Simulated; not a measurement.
# GaO2Cu, PBE0: a self-consistent calculation at fixed positions

Program: an electronic-structure code (development build), plane waves with its own PAW datasets. The cell is strained, with displaced atoms. It was generated, and needn't be a real material.

## Input

Lengths are in Å, energies in eV and positions fractional. Keys for the starting density, mixing and convergence are left out.

```yaml
crystal:
  lattice:
    - [0.785996, -1.341277, -2.628823]
    - [0.017557, 1.588994, -2.64963]
    - [5.219165, 1.351348, 2.594493]
  atoms:
    - { symbol: Ga, position: [0.49428, 0.524075, 0.507867] }
    - { symbol: O, position: [0.113867, 0.077147, 0.327348] }
    - { symbol: O, position: [0.904334, 0.848464, 0.68232] }
    - { symbol: Cu, position: [0.995516, 0.998396, 0.996399], spin: 1.0 }
kpoints:
  mp_grid: { grid: [4, 4, 2], shift: [0, 0, 0] }
magnetization:
  spin_polarized: true
scf:
  occupations: { method: fermi_dirac }
hamiltonian:
  pseudopotentials: { kind: paw }
  xc: pbe0
basis:
  ecutwfc: 420
```

## Result

The hybrid ran on the mesh above. Its free energy and density were then corrected to a 7×7×3 mesh, by adding the change that a PBE run showed between the two meshes.

- Free energy: -11542.8025 eV per cell, -2885.7006 eV per atom (its zero depends on the PAW datasets)
- Valence electrons: 44
- k-points at the start of the run: 20
- Spin: collinear, with every site's spin moment under 0.01 μB

Electrons near each atom are the smooth valence density's integral over a sphere (radii in Å: Ga 1.40, O 0.95, Cu 1.40). The spheres may overlap, only waves up to 11 Å⁻¹ are summed, and the values aren't ionic charges.

| Atom | Electrons |
|---|---|
| Ga 1 | 12.65 |
| O 2 | 5.76 |
| O 3 | 5.81 |
| Cu 4 | 18.95 |

Long-wave Fourier components of the smooth valence density, as the integral over the cell of the density times exp(-iG·r), in electrons:

| h k l | d, Å | Re | Im |
|---|---|---|---|
| 0 0 1 | 5.732 | 1.18 | 1.09 |
| 0 0 2 | 2.866 | 17.7 | 0.12 |
| 1 1 -1 | 2.636 | 11.7 | 2.12 |
| 0 1 0 | 2.621 | 11.4 | 2.84 |
| 1 0 0 | 2.593 | 11.7 | -0.28 |
| 1 1 0 | 2.560 | 23.1 | -0.14 |
| 0 1 -1 | 2.530 | 23.5 | -0.45 |
| 1 0 -1 | 2.501 | 22.9 | 0.71 |
| 0 1 1 | 2.260 | 13.6 | -2.45 |
| 1 1 -2 | 2.258 | 14.0 | -1.72 |
| 1 0 1 | 2.245 | 13.8 | 1.09 |
| 1 1 1 | 2.122 | -1.51 | 1.02 |
| 0 1 -2 | 2.095 | -1.43 | -1.88 |
| 1 0 -2 | 2.077 | -1.51 | -1.20 |

This state isn't known to be the ground state.
